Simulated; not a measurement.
# S4GeHgCu2, a composed functional: a self-consistent calculation at fixed positions

Program: an electronic-structure code (development build), plane waves with its own PAW datasets. The cell is strained, with displaced atoms. It was generated, and needn't be a real material.

## Input

Lengths are in Å, energies in eV and positions fractional. Keys for the starting density, mixing and convergence are left out.

```yaml
crystal:
  lattice:
    - [-0.078438, 5.610381, 0.003815]
    - [5.641162, -0.078438, 0.001206]
    - [2.780204, 2.762307, -5.231103]
  atoms:
    - { symbol: S, position: [0.394531, 0.402736, 0.73891] }
    - { symbol: S, position: [0.587782, 0.118011, 0.269038] }
    - { symbol: S, position: [0.868134, 0.871476, 0.728529] }
    - { symbol: S, position: [0.127499, 0.593343, 0.266212] }
    - { symbol: Ge, position: [0.49278, 0.500519, 0.999428] }
    - { symbol: Hg, position: [0.00443, 0.997181, 0.004587] }
    - { symbol: Cu, position: [0.74938, 0.255367, 0.495523] }
    - { symbol: Cu, position: [0.251626, 0.754753, 0.496331] }
kpoints:
  mp_grid: { grid: [2, 2, 2], shift: [0, 0, 0] }
magnetization:
  spin_polarized: false
scf:
  occupations: { method: fermi_dirac, width: 0.0935 }
hamiltonian:
  pseudopotentials: { kind: paw }
  xc:
    exchange: pbe
    correlation: pbe
    exx: { coeff: 0.413, omega: 0.117 }
basis:
  ecutwfc: 420
```

## Result

The hybrid ran on the mesh above. Its free energy and density were then corrected to a 4×4×4 mesh, by adding the change that a PBE run showed between the two meshes.

- Free energy: -34977.7525 eV per cell, -4372.2191 eV per atom (its zero depends on the PAW datasets)
- Valence electrons: 96
- k-points at the start of the run: 8
- Spin: not polarised

Electrons near each atom are the smooth valence density's integral over a sphere (radii in Å: S 1.32, Ge 1.40, Hg 1.40, Cu 1.40). The spheres may overlap, only waves up to 11 Å⁻¹ are summed, and the values aren't ionic charges.

| Atom | Electrons |
|---|---|
| S 1 | 5.45 |
| S 2 | 5.43 |
| S 3 | 5.39 |
| S 4 | 5.45 |
| Ge 5 | 13.00 |
| Hg 6 | 18.60 |
| Cu 7 | 18.68 |
| Cu 8 | 18.78 |

Long-wave Fourier components of the smooth valence density, as its integral over the cell times exp(-iG·r), in electrons:

| h k l | d, Å | Re | Im |
|---|---|---|---|
| 0 0 1 | 5.234 | -7.70 | -1.32 |
| 0 1 0 | 4.966 | 3.71 | 0.45 |
| 0 1 1 | 4.964 | 3.36 | -0.50 |
| 1 0 0 | 4.947 | 3.32 | -1.30 |
| 1 0 1 | 4.941 | 3.65 | -1.53 |
| 1 -1 0 | 4.033 | -6.53 | -0.72 |
| 1 1 1 | 3.922 | -6.64 | 1.21 |
| 1 -1 -1 | 3.196 | 53.3 | -11.2 |
| 1 -1 1 | 3.194 | 52.9 | 12.6 |
| 1 1 0 | 3.141 | 52.0 | 10.3 |
| 1 1 2 | 3.137 | 53.0 | -11.0 |
| 0 1 -1 | 2.968 | 3.69 | 0.66 |
| 0 1 2 | 2.966 | 4.14 | -0.74 |
| 1 0 -1 | 2.965 | 3.93 | -0.60 |

This state isn't known to be the ground state.
